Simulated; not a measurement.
# Hf2Ga6, PBE: a self-consistent calculation at fixed positions

Program: an electronic-structure code (development build), plane waves with its own PAW datasets. The cell is strained, with displaced atoms. It was generated, and needn't be a real material.

## Input

Lengths are in Å, energies in eV and positions fractional. Keys for the starting density, mixing and convergence are left out.

```yaml
crystal:
  lattice:
    - [-1.93981, 1.94656, 4.580047]
    - [3.886836, 0.05388, -0.020051]
    - [2.047569, 5.88574, -4.553535]
  atoms:
    - { symbol: Hf, position: [0.933936, 0.970824, 0.992594] }
    - { symbol: Hf, position: [0.512812, 0.019317, 0.498717] }
    - { symbol: Ga, position: [0.246325, 0.514234, 0.26081] }
    - { symbol: Ga, position: [0.733833, 0.511915, 0.745302] }
    - { symbol: Ga, position: [0.149894, 0.264073, 0.659608] }
    - { symbol: Ga, position: [0.647275, 0.316363, 0.114399] }
    - { symbol: Ga, position: [0.363317, 0.678008, 0.87954] }
    - { symbol: Ga, position: [0.85239, 0.679537, 0.395068] }
kpoints:
  mp_grid: { grid: [4, 5, 3], shift: [0.0, 0.0, 0.0] }
magnetization:
  spin_polarized: false
scf:
  occupations: { method: methfessel_paxton, width: 0.0171 }
  lower_state_search: "off"
hamiltonian:
  pseudopotentials: { kind: paw }
  xc: pbe
basis:
  ecutwfc: 420
```

## Result

- Free energy: -54142.3699 eV per cell, -6767.7962 eV per atom (its zero depends on the PAW datasets)
- Energy extrapolated to zero smearing: -54142.3699 eV per cell
- Valence electrons: 130
- k-points at the start of the run: 31
- Spin: not polarised

Electrons near each atom are the smooth valence density's integral over a sphere (radii in Å: Hf 1.40, Ga 1.40). The spheres may overlap, only waves up to 11 Å⁻¹ are summed, and the values aren't ionic charges.

| Atom | Electrons |
|---|---|
| Hf 1 | 24.09 |
| Hf 2 | 24.12 |
| Ga 3 | 12.11 |
| Ga 4 | 12.34 |
| Ga 5 | 12.17 |
| Ga 6 | 12.28 |
| Ga 7 | 12.26 |
| Ga 8 | 12.15 |

Long-wave Fourier components of the smooth valence density, as its integral over the cell times exp(-iG·r), in electrons:

| h k l | d, Å | Re | Im |
|---|---|---|---|
| 0 0 1 | 7.178 | 0.63 | 4.06 |
| 1 0 0 | 4.821 | -3.40 | 10.9 |
| 1 0 -1 | 4.563 | 20.2 | 5.18 |
| 1 0 1 | 3.607 | 21.8 | 5.71 |
| 0 0 2 | 3.589 | 19.0 | 3.58 |
| 1 -1 -1 | 3.588 | 27.4 | 0.55 |
| 0 1 0 | 3.562 | 4.78 | 1.74 |
| 0 1 1 | 3.452 | 0.09 | 5.84 |
| 1 -1 0 | 3.391 | 3.40 | 1.88 |
| 1 0 -2 | 3.300 | -4.41 | 13.4 |
| 1 -1 -2 | 3.055 | 1.41 | -1.63 |
| 0 1 -1 | 2.981 | -2.99 | 1.28 |
| 0 1 2 | 2.797 | 17.0 | 2.50 |
| 1 -1 1 | 2.720 | 16.6 | 13.9 |

This state isn't known to be the ground state.
